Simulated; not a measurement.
# Ba2H8Al2, PBE: a self-consistent calculation at fixed positions

Program: an electronic-structure code (development build), plane waves with its own PAW datasets. The cell is a known structure type with other elements put in, then strained and with its atoms displaced. It was generated, and needn't be a real material.

## Input

Lengths are in Å, energies in eV and positions fractional. Keys for the starting density, mixing and convergence are left out.

```yaml
crystal:
  lattice:
    - [-0.057202, 5.505178, 0.001841]
    - [5.437988, -0.057202, -0.001571]
    - [2.69222, 2.721847, -6.427671]
  atoms:
    - { symbol: Ba, position: [0.381842, 0.138544, 0.738255] }
    - { symbol: Ba, position: [0.601235, 0.882888, 0.242676] }
    - { symbol: H, position: [0.926581, 0.78876, 0.894193] }
    - { symbol: H, position: [0.313309, 0.150702, 0.427788] }
    - { symbol: H, position: [0.688409, 0.275411, 0.940936] }
    - { symbol: H, position: [0.764745, 0.421095, 0.435716] }
    - { symbol: H, position: [0.06332, 0.121255, 0.096012] }
    - { symbol: H, position: [0.683969, 0.791459, 0.557552] }
    - { symbol: H, position: [0.320222, 0.720943, 0.06293] }
    - { symbol: H, position: [0.19878, 0.629238, 0.560344] }
    - { symbol: Al, position: [0.851868, 0.590046, 0.744215] }
    - { symbol: Al, position: [0.15349, 0.36538, 0.199717] }
kpoints:
  mp_grid: { grid: [4, 4, 3], shift: [0.0, 0.0, 0.0] }
magnetization:
  spin_polarized: false
scf:
  occupations: { method: fermi_dirac }
  lower_state_search: "off"
hamiltonian:
  pseudopotentials: { kind: paw }
  xc: pbe
basis:
  ecutwfc: 420
```

## Result

- Free energy: -13100.6518 eV per cell, -1091.7210 eV per atom (its zero depends on the PAW datasets)
- Energy extrapolated to zero smearing: -13100.5823 eV per cell
- Valence electrons: 34
- k-points at the start of the run: 26
- Spin: not polarised

Electrons near each atom are the smooth valence density's integral over a sphere (radii in Å: Ba 1.40, H 0.66, Al 1.40). The spheres may overlap, only waves up to 11 Å⁻¹ are summed, and the values aren't ionic charges.

| Atom | Electrons |
|---|---|
| Ba 1 | 7.39 |
| Ba 2 | 7.41 |
| H 3 | 0.61 |
| H 4 | 0.61 |
| H 5 | 0.66 |
| H 6 | 0.59 |
| H 7 | 0.64 |
| H 8 | 0.61 |
| H 9 | 0.64 |
| H 10 | 0.64 |
| Al 11 | 1.90 |
| Al 12 | 1.76 |

Long-wave Fourier components of the smooth valence density, as its integral over the cell times exp(-iG·r), in electrons:

| h k l | d, Å | Re | Im |
|---|---|---|---|
| 0 0 1 | 6.428 | 0.10 | -0.06 |
| 1 0 0 | 5.061 | -7.54 | -0.48 |
| 1 0 1 | 5.059 | 5.98 | 0.71 |
| 0 1 1 | 5.009 | 6.67 | -1.27 |
| 0 1 0 | 5.007 | 6.48 | -0.35 |
| 1 -1 0 | 3.909 | -0.83 | -1.07 |
| 1 1 1 | 3.828 | 0.02 | 0.12 |
| 1 0 -1 | 3.382 | -2.21 | -0.42 |
| 1 0 2 | 3.380 | 3.20 | 0.70 |
| 0 1 2 | 3.366 | -4.07 | 0.09 |
| 0 1 -1 | 3.365 | -3.13 | 0.87 |
| 1 -1 -1 | 3.341 | -9.39 | 0.40 |
| 1 -1 1 | 3.339 | 9.35 | 1.59 |
| 1 1 0 | 3.289 | -8.38 | -0.41 |

This state isn't known to be the ground state.
